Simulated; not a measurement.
# Si2Ni2Y, a composed functional: a self-consistent calculation at fixed positions

Program: an electronic-structure code (development build), plane waves with its own PAW datasets. The cell matches entry 1537760 of the Crystallography Open Database, at 1.040 times its volume per atom.

## Input

Lengths are in Å, energies in eV and positions fractional. Keys for the starting density, mixing and convergence are left out.

```yaml
crystal:
  lattice:
    - [0.0, 4.01045, 0.0]
    - [4.01045, 0.0, 0.0]
    - [2.005225, 2.005225, -4.837054]
  atoms:
    - { symbol: Si, position: [0.37, 0.37, 0.26], spin: 0.0 }
    - { symbol: Si, position: [0.63, 0.63, 0.74], spin: 0.0 }
    - { symbol: Ni, position: [0.75, 0.25, 0.5], spin: 2.0 }
    - { symbol: Ni, position: [0.25, 0.75, 0.5], spin: 2.0 }
    - { symbol: "Y", position: [0.0, 0.0, 0.0], spin: 0.0 }
kpoints:
  mp_grid: { grid: [3, 3, 2], shift: [0, 0, 0] }
magnetization:
  spin_polarized: true
scf:
  occupations: { method: fermi_dirac }
hamiltonian:
  pseudopotentials: { kind: paw }
  xc:
    exchange: pbe
    correlation: pbe
    exx: [{ coeff: 0.179, omega: 1.073 }, { coeff: 0.072 }]
basis:
  ecutwfc: 420
```

## Result

The hybrid ran on the mesh above. Its free energy and density were then corrected to a 5×5×4 mesh, by adding the change that a PBE run showed between the two meshes.

- Free energy: -16803.5909 eV per cell, -3360.7182 eV per atom (its zero depends on the PAW datasets)
- Valence electrons: 55
- k-points at the start of the run: 8
- Spin: collinear
- Total spin moment of the cell: about -0.5 μB

Electrons near each atom are the smooth valence density's integral over a sphere (radii in Å: Si 1.40, Ni 1.38, Y 1.40). The spheres may overlap, only waves up to 11 Å⁻¹ are summed, and the values aren't ionic charges. The spin moments are the program's own, from other spheres that don't overlap.

| Atom | Electrons | Spin moment, μB |
|---|---|---|
| Si 1 | 3.65 | -0.02 |
| Si 2 | 3.65 | -0.02 |
| Ni 3 | 17.95 | -0.15 |
| Ni 4 | 17.95 | -0.15 |
| Y 5 | 8.85 | -0.06 |

Long-wave Fourier components of the smooth valence density, as its integral over the cell times exp(-iG·r), in electrons:

| h k l | d, Å | Re | Im |
|---|---|---|---|
| 0 0 1 | 4.837 | -24.5 | 0.00 |
| 0 1 0 | 3.705 | 4.09 | 0.00 |
| 0 1 1 | 3.705 | 4.09 | 0.00 |
| 1 0 0 | 3.705 | 4.09 | 0.00 |
| 1 0 1 | 3.705 | 4.09 | 0.00 |
| 1 1 1 | 2.836 | -20.0 | 0.00 |
| 1 -1 0 | 2.836 | -20.0 | 0.00 |
| 0 1 2 | 2.513 | 4.98 | 0.00 |
| 0 1 -1 | 2.513 | 4.97 | 0.00 |
| 1 0 2 | 2.513 | 4.98 | 0.00 |
| 1 0 -1 | 2.513 | 4.97 | 0.00 |
| 1 1 0 | 2.446 | 28.3 | 0.00 |
| 1 1 2 | 2.446 | 28.2 | 0.00 |
| 1 -1 1 | 2.446 | 28.3 | 0.00 |

This state isn't known to be the ground state.
